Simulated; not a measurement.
# Eu2SeSF2, PBEsol with spin-orbit coupling: a self-consistent calculation at fixed positions

Program: an electronic-structure code (development build), plane waves with its own PAW datasets. The cell is a crystal's, with a point defect. It was generated, and needn't be a real material.

## Input

Lengths are in Å, energies in eV and positions fractional. Keys for the starting density, mixing and convergence are left out.

```yaml
crystal:
  lattice:
    - [4.212257, 0.009256, -0.003742]
    - [0.009256, 4.180905, -0.014876]
    - [-0.006534, -0.025975, 7.332217]
  atoms:
    - { symbol: Eu, position: [0.248357, 0.245545, 0.213587], spin: 7, spin_axis: [-0.79857, 0.56289, 0.21317] }
    - { symbol: Eu, position: [0.774227, 0.735427, 0.796264], spin: 7, spin_axis: [-0.79857, 0.56289, 0.21317] }
    - { symbol: Se, position: [0.288874, 0.271248, 0.629241] }
    - { symbol: S, position: [0.789839, 0.680582, 0.332039] }
    - { symbol: F, position: [0.740568, 0.258787, 0.011774] }
    - { symbol: F, position: [0.282149, 0.736646, 0.017532] }
kpoints:
  mp_grid: { grid: [4, 4, 3], shift: [0.5, 0.5, 0.5] }
magnetization:
  noncollinear: true
  spin_orbit: true
scf:
  occupations: { method: fermi_dirac }
hamiltonian:
  pseudopotentials: { kind: paw_fr }
  xc: pbesol
total_charge: -2
basis:
  ecutwfc: 420
```

## Result

- Free energy: -25249.0835 eV per cell, -4208.1806 eV per atom (its zero depends on the PAW datasets)
- Energy extrapolated to zero smearing: -25249.0750 eV per cell
- Valence electrons: 72
- k-points at the start of the run: 48
- Spin: spinor wavefunctions
- Total spin moment of the cell: about (2.1, -0.3, 13.7) μB

Electrons near each atom are the smooth valence density's integral over a sphere (radii in Å: Eu 1.40, Se 1.40, S 1.32, F 0.96). The spheres may overlap, only waves up to 11 Å⁻¹ are summed, and the values aren't ionic charges. The spin moments are the program's own, under a smooth weight round each atom that overlaps its neighbours', so an atom can show some of a neighbour's spin and they needn't add up to the total.

| Atom | Electrons | Spin moment (x, y, z), μB |
|---|---|---|
| Eu 1 | 14.97 | 1.17, -0.30, 6.35 |
| Eu 2 | 14.91 | 0.77, 0.04, 6.46 |
| Se 3 | 15.19 | 0.00, 0.00, -0.03 |
| S 4 | 5.41 | 0.00, 0.00, -0.03 |
| F 5 | 6.72 | 0.01, 0.00, 0.06 |
| F 6 | 6.72 | 0.01, 0.00, 0.06 |

Long-wave Fourier components of the smooth valence density, as its integral over the cell times exp(-iG·r), in electrons:

| h k l | d, Å | Re | Im |
|---|---|---|---|
| 0 0 1 | 7.332 | 8.16 | 4.68 |
| 1 0 0 | 4.212 | -1.76 | -8.73 |
| 0 1 0 | 4.181 | -5.14 | -9.28 |
| 0 0 2 | 3.666 | -10.6 | -10.2 |
| 1 0 -1 | 3.655 | 10.9 | 8.52 |
| 1 0 1 | 3.650 | -9.73 | 5.99 |
| 0 1 -1 | 3.643 | 10.8 | 8.47 |
| 0 1 1 | 3.621 | -9.09 | 6.30 |
| 1 1 0 | 2.974 | -21.2 | 3.12 |
| 1 -1 0 | 2.961 | 21.2 | -4.47 |
| 1 0 -2 | 2.768 | 18.5 | -3.78 |
| 0 1 -2 | 2.766 | 21.0 | -0.09 |
| 1 0 2 | 2.763 | -24.0 | 4.20 |
| 1 1 -1 | 2.762 | 17.5 | 2.86 |

This state isn't known to be the ground state.
